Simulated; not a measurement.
# Rh3LaGa2, BLYP: a self-consistent calculation at fixed positions

Program: an electronic-structure code (development build), plane waves with its own PAW datasets. The cell is a known structure type with other elements put in, at an estimated volume. It was generated, and needn't be a real material.

## Input

Lengths are in Å, energies in eV and positions fractional. Keys for the starting density, mixing and convergence are left out.

```yaml
crystal:
  lattice:
    - [5.512674, 0.0, 0.0]
    - [-2.756337, 4.774119, 0.0]
    - [0.0, 0.0, 3.853367]
  atoms:
    - { symbol: Rh, position: [0.5, 0.0, 0.5], spin: 1, spin_axis: [0.9508, 0.30714, -0.04049] }
    - { symbol: Rh, position: [0.5, 0.5, 0.5], spin: 1, spin_axis: [-0.54536, -0.20297, -0.81325] }
    - { symbol: Rh, position: [0.0, 0.5, 0.5], spin: 1, spin_axis: [-0.23429, -0.85041, -0.47108] }
    - { symbol: La, position: [0.0, 0.0, 0.0] }
    - { symbol: Ga, position: [0.3333, 0.6667, 0.0] }
    - { symbol: Ga, position: [0.6666, 0.3333, 0.0] }
kpoints:
  mp_grid: { grid: [4, 4, 5], shift: [0.0, 0.0, 0.5] }
magnetization:
  noncollinear: true
  spin_orbit: false
scf:
  occupations: { method: gaussian, width: 0.1244 }
hamiltonian:
  pseudopotentials: { kind: paw }
  xc: blyp
basis:
  ecutwfc: 420
```

## Result

- Free energy: -33110.2347 eV per cell, -5518.3725 eV per atom (its zero depends on the PAW datasets)
- Energy extrapolated to zero smearing: -33110.2227 eV per cell
- Valence electrons: 88
- k-points at the start of the run: 48
- Spin: spinor wavefunctions, with every site's spin moment under 0.01 μB

Electrons near each atom are the smooth valence density's integral over a sphere (radii in Å: Rh 1.40, La 1.40, Ga 1.40). The spheres may overlap, only waves up to 11 Å⁻¹ are summed, and the values aren't ionic charges.

| Atom | Electrons |
|---|---|
| Rh 1 | 16.51 |
| Rh 2 | 16.52 |
| Rh 3 | 16.52 |
| La 4 | 8.24 |
| Ga 5 | 12.63 |
| Ga 6 | 12.63 |

Long-wave Fourier components of the smooth valence density, as its integral over the cell times exp(-iG·r), in electrons:

| h k l | d, Å | Re | Im |
|---|---|---|---|
| 0 1 0 | 4.774 | -18.0 | 0.00 |
| 1 0 0 | 4.774 | -18.0 | 0.00 |
| 1 -1 0 | 4.774 | -18.0 | 0.00 |
| 0 0 1 | 3.853 | -12.1 | 0.00 |
| 0 1 1 | 2.998 | 5.64 | 0.00 |
| 0 1 -1 | 2.998 | 5.64 | 0.00 |
| 1 0 1 | 2.998 | 5.63 | 0.00 |
| 1 0 -1 | 2.998 | 5.63 | 0.00 |
| 1 -1 1 | 2.998 | 5.63 | 0.00 |
| 1 -1 -1 | 2.998 | 5.63 | 0.00 |
| 1 1 0 | 2.756 | 10.7 | 0.01 |
| 1 -2 0 | 2.756 | 10.7 | 0.01 |
| 2 -1 0 | 2.756 | 10.7 | 0.01 |
| 0 2 0 | 2.387 | 20.1 | 0.00 |

This state isn't known to be the ground state.
